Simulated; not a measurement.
# V2N2, PBE: a self-consistent calculation at fixed positions

Program: an electronic-structure code (development build), plane waves with its own PAW datasets. The cell is a known structure type with other elements put in, at an estimated volume. It was generated, and needn't be a real material.

## Input

Lengths are in Å, energies in eV and positions fractional. Keys for the starting density, mixing and convergence are left out.

```yaml
crystal:
  lattice:
    - [1.489049, 2.579108, 0.0]
    - [-1.489049, 2.579108, 0.0]
    - [0.0, 0.0, 4.838005]
  atoms:
    - { symbol: V, position: [0.3333, 0.3334, 0.0], spin: 2, spin_axis: [0.80697, -0.05368, 0.58815] }
    - { symbol: V, position: [0.6666, 0.6667, 0.5], spin: 2, spin_axis: [-0.6815, 0.72839, 0.07084] }
    - { symbol: "N", position: [0.3333, 0.3334, 0.375] }
    - { symbol: "N", position: [0.6666, 0.6667, 0.875] }
kpoints:
  mp_grid: { grid: [7, 7, 4], shift: [0.0, 0.0, 0.0] }
magnetization:
  noncollinear: true
  spin_orbit: false
scf:
  occupations: { method: fermi_dirac }
hamiltonian:
  pseudopotentials: { kind: paw }
  xc: pbe
basis:
  ecutwfc: 420
```

## Result

- Free energy: -6595.0108 eV per cell, -1648.7527 eV per atom (its zero depends on the PAW datasets)
- Energy extrapolated to zero smearing: -6594.9631 eV per cell
- Valence electrons: 36
- k-points at the start of the run: 48
- Spin: spinor wavefunctions, with every site's spin moment under 0.01 μB

Electrons near each atom are the smooth valence density's integral over a sphere (radii in Å: V 1.40, N 1.02). The spheres may overlap, only waves up to 11 Å⁻¹ are summed, and the values aren't ionic charges.

| Atom | Electrons |
|---|---|
| V 1 | 14.01 |
| V 2 | 14.01 |
| N 3 | 5.38 |
| N 4 | 5.38 |

Long-wave Fourier components of the smooth valence density, as its integral over the cell times exp(-iG·r), in electrons:

| h k l | d, Å | Re | Im |
|---|---|---|---|
| 1 0 0 | 2.579 | -10.4 | 0.00 |
| 0 1 0 | 2.579 | -10.4 | 0.00 |
| 1 1 0 | 2.579 | -10.4 | 0.00 |
| 0 0 2 | 2.419 | 14.0 | 5.62 |
| 0 1 1 | 2.276 | -3.21 | -8.25 |
| 0 1 -1 | 2.276 | 3.20 | -8.25 |
| 1 0 1 | 2.276 | -3.20 | -8.25 |
| 1 0 -1 | 2.276 | 3.21 | -8.25 |
| 1 1 1 | 2.276 | 3.20 | 8.25 |
| 1 1 -1 | 2.276 | -3.20 | 8.25 |
| 0 1 2 | 1.764 | -4.87 | -1.65 |
| 0 1 -2 | 1.764 | -4.87 | 1.65 |
| 1 0 2 | 1.764 | -4.87 | -1.65 |
| 1 0 -2 | 1.764 | -4.87 | 1.65 |

This state isn't known to be the ground state.
